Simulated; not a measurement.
# Ba3V3O9, PBE +U: a self-consistent calculation at fixed positions

Program: an electronic-structure code (development build), plane waves with its own PAW datasets. The cell is a known structure type with other elements put in, at an estimated volume. It was generated, and needn't be a real material.

## Input

Lengths are in Å, energies in eV and positions fractional. Keys for the starting density, mixing and convergence are left out.

```yaml
crystal:
  lattice:
    - [2.82483602, 4.89275722, 0.0]
    - [-2.82483602, 4.89275722, 0.0]
    - [0.0, -3.26183416, 6.96855942]
  atoms:
    - { symbol: Ba, position: [0.0, 0.0, 0.0], spin: 0.0 }
    - { symbol: Ba, position: [0.21859, 0.21859, 0.65577], spin: 0.0 }
    - { symbol: Ba, position: [0.78141, 0.78141, 0.34423], spin: 0.0 }
    - { symbol: V, position: [0.5, 0.5, 0.5], spin: 2.0 }
    - { symbol: V, position: [0.38145, 0.38145, 0.14435], spin: 2.0 }
    - { symbol: V, position: [0.61855, 0.61855, 0.85565], spin: 2.0 }
    - { symbol: O, position: [0.7073, 0.2606, 0.6752], spin: 0.0 }
    - { symbol: O, position: [0.7073, 0.7073, 0.6752], spin: 0.0 }
    - { symbol: O, position: [0.2606, 0.7073, 0.6752], spin: 0.0 }
    - { symbol: O, position: [0.2927, 0.7394, 0.3248], spin: 0.0 }
    - { symbol: O, position: [0.7394, 0.2927, 0.3248], spin: 0.0 }
    - { symbol: O, position: [0.2927, 0.2927, 0.3248], spin: 0.0 }
    - { symbol: O, position: [0.5, 0.5, 0.0], spin: 0.0 }
    - { symbol: O, position: [0.0, 0.5, 0.0], spin: 0.0 }
    - { symbol: O, position: [0.5, 0.0, 0.0], spin: 0.0 }
kpoints:
  mp_grid: { grid: [4, 4, 3], shift: [0.5, 0.5, 0.5] }
magnetization:
  spin_polarized: true
scf:
  occupations: { method: fermi_dirac }
hamiltonian:
  pseudopotentials: { kind: paw }
  xc: pbe
  hubbard: { projectors: atomic, sites: [{ species: V, l: d, u_eff: 5.13 }] }
basis:
  ecutwfc: 420
```

## Result

- Free energy: -31693.2896 eV per cell, -2112.8860 eV per atom (its zero depends on the PAW datasets)
- Energy extrapolated to zero smearing: -31693.2850 eV per cell
- Valence electrons: 123
- k-points at the start of the run: 24 (the crystal's symmetry wasn't imposed)
- Spin: collinear
- Total spin moment of the cell: about 3.0 μB

Electrons near each atom are the smooth valence density's integral over a sphere (radii in Å: Ba 1.40, V 1.40, O 0.95). The spheres may overlap, only waves up to 11 Å⁻¹ are summed, and the values aren't ionic charges. The spin moments are the program's own, from other spheres that don't overlap.

| Atom | Electrons | Spin moment, μB |
|---|---|---|
| Ba 1 | 7.41 | 0.00 |
| Ba 2 | 7.40 | 0.00 |
| Ba 3 | 7.40 | 0.00 |
| V 4 | 13.95 | 0.83 |
| V 5 | 13.59 | 0.92 |
| V 6 | 13.59 | 0.90 |
| O 7 | 5.75 | -0.05 |
| O 8 | 5.74 | -0.04 |
| O 9 | 5.75 | -0.05 |
| O 10 | 5.75 | -0.04 |
| O 11 | 5.75 | -0.04 |
| O 12 | 5.75 | -0.05 |
| O 13 | 5.74 | -0.07 |
| O 14 | 5.74 | -0.07 |
| O 15 | 5.74 | -0.07 |

Long-wave Fourier components of the smooth valence density, as its integral over the cell times exp(-iG·r), in electrons:

| h k l | d, Å | Re | Im |
|---|---|---|---|
| 0 0 1 | 6.969 | 3.38 | 0.00 |
| 0 1 0 | 4.764 | -29.0 | 0.02 |
| 1 0 0 | 4.764 | -29.0 | 0.02 |
| 1 1 -1 | 4.764 | -29.1 | 0.04 |
| 1 1 0 | 4.431 | 13.3 | 0.01 |
| 0 1 -1 | 4.431 | 13.3 | 0.00 |
| 1 0 -1 | 4.431 | 13.3 | 0.00 |
| 0 1 1 | 3.572 | -8.40 | -0.01 |
| 1 0 1 | 3.572 | -8.40 | -0.01 |
| 1 1 -2 | 3.572 | -8.39 | -0.03 |
| 0 0 2 | 3.484 | 3.00 | -0.01 |
| 1 1 1 | 3.179 | 7.37 | 0.00 |
| 0 1 -2 | 3.179 | 7.40 | -0.01 |
| 1 0 -2 | 3.179 | 7.40 | -0.01 |

This state isn't known to be the ground state.
